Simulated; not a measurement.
# Pb2S2B6, r2SCAN: a self-consistent calculation at fixed positions

Program: an electronic-structure code (development build), plane waves with its own PAW datasets. The cell is a known structure type with other elements put in, then strained and with its atoms displaced. It was generated, and needn't be a real material.

## Input

Lengths are in Å, energies in eV and positions fractional. Keys for the starting density, mixing and convergence are left out.

```yaml
crystal:
  lattice:
    - [4.433236, 0.133872, 0.196217]
    - [0.162452, 5.04712, 0.00322]
    - [-1.568815, -0.051953, 5.987521]
  atoms:
    - { symbol: Pb, position: [0.661095, 0.26012, 0.286407] }
    - { symbol: Pb, position: [0.368551, 0.734047, 0.692857] }
    - { symbol: S, position: [0.099281, 0.745849, 0.144714] }
    - { symbol: S, position: [0.891114, 0.251532, 0.825815] }
    - { symbol: B, position: [0.760224, 0.726719, 0.122666] }
    - { symbol: B, position: [0.287971, 0.305201, 0.890459] }
    - { symbol: B, position: [0.198501, 0.502031, 0.35122] }
    - { symbol: B, position: [0.812147, 0.99309, 0.678079] }
    - { symbol: B, position: [0.769624, 0.521422, 0.628644] }
    - { symbol: B, position: [0.215221, 0.96752, 0.346287] }
kpoints:
  mp_grid: { grid: [4, 4, 3], shift: [0.5, 0.5, 0.0] }
magnetization:
  spin_polarized: false
scf:
  occupations: { method: fermi_dirac }
  lower_state_search: "off"
hamiltonian:
  pseudopotentials: { kind: paw }
  xc: r2scan
basis:
  ecutwfc: 500
```

## Result

- Free energy: -26572.9102 eV per cell, -2657.2910 eV per atom (its zero depends on the PAW datasets)
- Energy extrapolated to zero smearing: -26572.8576 eV per cell
- Valence electrons: 58
- k-points at the start of the run: 24
- Spin: not polarised

Electrons near each atom are the smooth valence density's integral over a sphere (radii in Å: Pb 1.40, S 1.32, B 1.15). The spheres may overlap, only waves up to 11 Å⁻¹ are summed, and the values aren't ionic charges.

| Atom | Electrons |
|---|---|
| Pb 1 | 12.14 |
| Pb 2 | 12.35 |
| S 3 | 6.60 |
| S 4 | 6.32 |
| B 5 | 3.30 |
| B 6 | 2.72 |
| B 7 | 2.88 |
| B 8 | 3.09 |
| B 9 | 2.90 |
| B 10 | 2.93 |

Long-wave Fourier components of the smooth valence density, as its integral over the cell times exp(-iG·r), in electrons:

| h k l | d, Å | Re | Im |
|---|---|---|---|
| 0 0 1 | 6.051 | -3.56 | -0.15 |
| 0 1 0 | 5.040 | -3.03 | 0.99 |
| 1 0 0 | 4.332 | -4.29 | 1.42 |
| 1 0 -1 | 3.935 | -2.22 | 1.74 |
| 0 1 -1 | 3.878 | 9.54 | -0.88 |
| 0 1 1 | 3.867 | -9.10 | -1.09 |
| 1 1 0 | 3.388 | 15.1 | -0.17 |
| 1 0 1 | 3.217 | 10.7 | -0.71 |
| 1 -1 0 | 3.192 | -12.1 | 0.89 |
| 1 1 -1 | 3.191 | -15.2 | 2.25 |
| 0 0 2 | 3.026 | -16.0 | -2.04 |
| 1 -1 -1 | 3.020 | 16.9 | -2.85 |
| 1 0 -2 | 2.768 | 6.49 | -2.89 |
| 1 1 1 | 2.767 | 5.90 | 1.57 |

This state isn't known to be the ground state.
